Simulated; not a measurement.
# NaZn4As3, a composed functional: a self-consistent calculation at fixed positions

Program: an electronic-structure code (development build), plane waves with its own PAW datasets. The cell is disordered. It was generated, and needn't be a real material.

## Input

Lengths are in Å, energies in eV and positions fractional. Keys for the starting density, mixing and convergence are left out.

```yaml
crystal:
  lattice:
    - [4.757932, 1.203119, -0.041343]
    - [0.126567, 6.22393, 0.8871]
    - [1.183259, -1.150317, 5.401694]
  atoms:
    - { symbol: Na, position: [0.126851, 0.843644, 0.101511] }
    - { symbol: Zn, position: [0.573122, 0.421964, 0.252488] }
    - { symbol: Zn, position: [0.065681, 0.381132, 0.457254] }
    - { symbol: Zn, position: [0.098392, 0.302118, 0.982033] }
    - { symbol: Zn, position: [0.651406, 0.793152, 0.452952] }
    - { symbol: As, position: [0.547782, 0.20665, 0.638863] }
    - { symbol: As, position: [0.093764, 0.985237, 0.616135] }
    - { symbol: As, position: [0.659938, 0.564144, 0.826125] }
kpoints:
  mp_grid: { grid: [4, 3, 3], shift: [0.5, 0.0, 0.0] }
magnetization:
  spin_polarized: false
scf:
  occupations: { method: fermi_dirac, width: 0.0448 }
  lower_state_search: "off"
hamiltonian:
  pseudopotentials: { kind: paw }
  xc: { exchange: r2scan, correlation: pbesol }
basis:
  ecutwfc: 500
```

## Result

- Free energy: -29422.2496 eV per cell, -3677.7812 eV per atom (its zero depends on the PAW datasets)
- Energy extrapolated to zero smearing: -29422.2395 eV per cell
- Valence electrons: 102
- k-points at the start of the run: 18
- Spin: not polarised

Electrons near each atom are the smooth valence density's integral over a sphere (radii in Å: Na 1.40, Zn 1.40, As 1.40). The spheres may overlap, only waves up to 11 Å⁻¹ are summed, and the values aren't ionic charges.

| Atom | Electrons |
|---|---|
| Na 1 | 8.27 |
| Zn 2 | 11.15 |
| Zn 3 | 11.19 |
| Zn 4 | 11.16 |
| Zn 5 | 11.13 |
| As 6 | 14.07 |
| As 7 | 14.00 |
| As 8 | 14.09 |

Long-wave Fourier components of the smooth valence density, as its integral over the cell times exp(-iG·r), in electrons:

| h k l | d, Å | Re | Im |
|---|---|---|---|
| 0 1 0 | 6.037 | -8.93 | -11.8 |
| 0 0 1 | 5.558 | -15.8 | 10.4 |
| 1 0 0 | 4.671 | -0.24 | 4.55 |
| 0 1 -1 | 4.321 | -16.5 | -5.72 |
| 1 1 0 | 4.308 | 3.62 | -16.4 |
| 1 0 1 | 3.913 | 1.73 | -8.24 |
| 0 1 1 | 3.890 | -6.13 | 9.31 |
| 1 1 1 | 3.544 | 12.6 | -7.58 |
| 1 0 -1 | 3.313 | 9.25 | -4.26 |
| 1 -1 0 | 3.285 | 19.6 | -12.2 |
| 1 1 -1 | 3.281 | 3.28 | -5.43 |
| 1 -1 1 | 3.073 | 9.18 | 0.80 |
| 0 2 0 | 3.018 | -2.89 | 20.5 |
| 1 2 0 | 2.926 | 18.6 | 17.2 |

This state isn't known to be the ground state.
